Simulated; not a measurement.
# Sb4I4Te4, PBE: a self-consistent calculation at fixed positions

Program: an electronic-structure code (development build), plane waves with its own PAW datasets. The cell is a crystal's, with a point defect. It was generated, and needn't be a real material.

## Input

Lengths are in Å, energies in eV and positions fractional. Keys for the starting density, mixing and convergence are left out.

```yaml
crystal:
  lattice:
    - [8.936577, -0.050201, -0.277418]
    - [-0.023819, 4.266392, 0.026774]
    - [-0.332085, 0.067548, 10.662586]
  atoms:
    - { symbol: Sb, position: [0.114892, 0.337486, 0.128231] }
    - { symbol: Sb, position: [0.4245, 0.761447, 0.656308] }
    - { symbol: I, position: [0.587792, 0.206995, 0.380113] }
    - { symbol: Sb, position: [0.894184, 0.802438, 0.884895] }
    - { symbol: Te, position: [0.823097, 0.285212, 0.072824] }
    - { symbol: Te, position: [0.6601, 0.688726, 0.52608] }
    - { symbol: Te, position: [0.330708, 0.234982, 0.456251] }
    - { symbol: Te, position: [0.164269, 0.831006, 0.99019] }
    - { symbol: Sb, position: [0.498196, 0.258463, 0.830947] }
    - { symbol: I, position: [0.963042, 0.814103, 0.352765] }
    - { symbol: I, position: [0.026634, 0.156049, 0.6952] }
    - { symbol: I, position: [0.493273, 0.716034, 0.215473] }
kpoints:
  mp_grid: { grid: [2, 4, 2], shift: [0.0, 0.5, 0.0] }
magnetization:
  spin_polarized: false
scf:
  occupations: { method: fermi_dirac }
  lower_state_search: "off"
hamiltonian:
  pseudopotentials: { kind: paw }
  xc: pbe
basis:
  ecutwfc: 420
```

## Result

- Free energy: -83903.1344 eV per cell, -6991.9279 eV per atom (its zero depends on the PAW datasets)
- Energy extrapolated to zero smearing: -83903.0578 eV per cell
- Valence electrons: 192
- k-points at the start of the run: 8
- Spin: not polarised

Electrons near each atom are the smooth valence density's integral over a sphere (radii in Å: Sb 1.40, I 1.40, Te 1.40). The spheres may overlap, only waves up to 11 Å⁻¹ are summed, and the values aren't ionic charges.

| Atom | Electrons |
|---|---|
| Sb 1 | 13.21 |
| Sb 2 | 13.14 |
| I 3 | 15.30 |
| Sb 4 | 13.05 |
| Te 5 | 14.11 |
| Te 6 | 14.26 |
| Te 7 | 14.18 |
| Te 8 | 14.33 |
| Sb 9 | 12.99 |
| I 10 | 15.04 |
| I 11 | 15.08 |
| I 12 | 15.18 |

Long-wave Fourier components of the smooth valence density, as its integral over the cell times exp(-iG·r), in electrons:

| h k l | d, Å | Re | Im |
|---|---|---|---|
| 0 0 1 | 10.647 | -4.79 | -8.52 |
| 1 0 0 | 8.923 | -4.01 | 1.59 |
| 1 0 -1 | 7.058 | 29.5 | -6.74 |
| 1 0 1 | 6.639 | 37.8 | -1.92 |
| 0 0 2 | 5.323 | 7.67 | 5.50 |
| 1 0 -2 | 4.702 | 18.5 | 8.13 |
| 2 0 0 | 4.462 | 40.5 | -1.12 |
| 1 0 2 | 4.452 | -4.93 | -3.92 |
| 0 1 0 | 4.266 | 10.7 | 0.50 |
| 2 0 -1 | 4.209 | 2.77 | -4.66 |
| 2 0 1 | 4.027 | -19.7 | 6.00 |
| 0 1 1 | 3.977 | -4.16 | 8.06 |
| 0 1 -1 | 3.943 | -3.07 | -11.5 |
| 1 -1 0 | 3.865 | 18.4 | -5.53 |

This state isn't known to be the ground state.
